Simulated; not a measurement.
# O6Co2Ba2, r2SCAN +U: a self-consistent calculation at fixed positions

Program: an electronic-structure code (development build), plane waves with its own PAW datasets. The cell matches entry 1520993 of the Crystallography Open Database, at 1.043 times its volume per atom.

## Input

Lengths are in Å, energies in eV and positions fractional. Keys for the starting density, mixing and convergence are left out.

```yaml
crystal:
  lattice:
    - [2.862215, 4.957498, 0.0]
    - [-2.862215, 4.957498, 0.0]
    - [0.0, 0.0, 4.818864]
  symmetry: { detect: false, time_reversal: true }
  atoms:
    - { symbol: O, position: [0.2964, 0.8518, 0.5] }
    - { symbol: O, position: [0.8518, 0.8518, 0.5] }
    - { symbol: O, position: [0.8518, 0.2964, 0.5] }
    - { symbol: Co, position: [0.0, 0.0, 0.25594], spin: 3.0 }
    - { symbol: Co, position: [0.0, 0.0, 0.74406], spin: 3.0 }
    - { symbol: Ba, position: [0.3333, 0.3334, 0.5] }
    - { symbol: Ba, position: [0.6667, 0.6666, 0.0] }
    - { symbol: O, position: [0.7036, 0.1482, 0.0] }
    - { symbol: O, position: [0.1482, 0.1482, 0.0] }
    - { symbol: O, position: [0.1482, 0.7036, 0.0] }
kpoints:
  mp_grid: { grid: [4, 4, 4], shift: [0.0, 0.0, 0.0] }
magnetization:
  spin_polarized: true
  magnetic_field: -53.15
scf:
  occupations: { method: methfessel_paxton, width: 0.0453 }
  lower_state_search: standard
hamiltonian:
  pseudopotentials: { kind: paw }
  xc: r2scan
  hubbard:
    projectors: all-electron-ortho-atomic
    sites: [{ species: Co, l: d, u: 4.82, j: 0.74 }]
basis:
  ecutwfc: 500
```

## Result

- Free energy: -25603.6103 eV per cell, -2560.3610 eV per atom (its zero depends on the PAW datasets)
- Energy extrapolated to zero smearing: -25603.6103 eV per cell
- Valence electrons: 90
- k-points at the start of the run: 36
- Spin: collinear
- Total spin moment of the cell: about -2.0 μB

Electrons near each atom are the smooth valence density's integral over a sphere (radii in Å: O 0.95, Co 1.39, Ba 1.40). The spheres may overlap, only waves up to 11 Å⁻¹ are summed, and the values aren't ionic charges. The spin moments are the program's own, from other spheres that don't overlap.

| Atom | Electrons | Spin moment, μB |
|---|---|---|
| O 1 | 5.68 | 0.11 |
| O 2 | 5.69 | 0.14 |
| O 3 | 5.68 | 0.11 |
| Co 4 | 18.04 | -1.33 |
| Co 5 | 18.04 | -1.33 |
| Ba 6 | 7.33 | 0.00 |
| Ba 7 | 7.33 | 0.00 |
| O 8 | 5.66 | 0.15 |
| O 9 | 5.66 | 0.16 |
| O 10 | 5.66 | 0.15 |

Long-wave Fourier components of the smooth valence density, as its integral over the cell times exp(-iG·r), in electrons:

| h k l | d, Å | Re | Im |
|---|---|---|---|
| 0 1 0 | 4.957 | 33.1 | 0.00 |
| 1 0 0 | 4.957 | 33.1 | 0.00 |
| 1 1 0 | 4.957 | 33.1 | 0.00 |
| 0 0 1 | 4.819 | -1.07 | 0.00 |
| 0 1 1 | 3.455 | -0.99 | 1.13 |
| 0 1 -1 | 3.455 | -0.99 | 1.13 |
| 1 0 1 | 3.455 | -0.99 | 1.13 |
| 1 0 -1 | 3.455 | -0.99 | 1.13 |
| 1 1 1 | 3.455 | -0.99 | -1.19 |
| 1 1 -1 | 3.455 | -0.99 | -1.19 |
| 1 -1 0 | 2.862 | 22.5 | 0.00 |
| 1 2 0 | 2.862 | 22.6 | 0.00 |
| 2 1 0 | 2.862 | 22.6 | 0.00 |
| 0 2 0 | 2.479 | 9.03 | 0.01 |

This state isn't known to be the ground state.
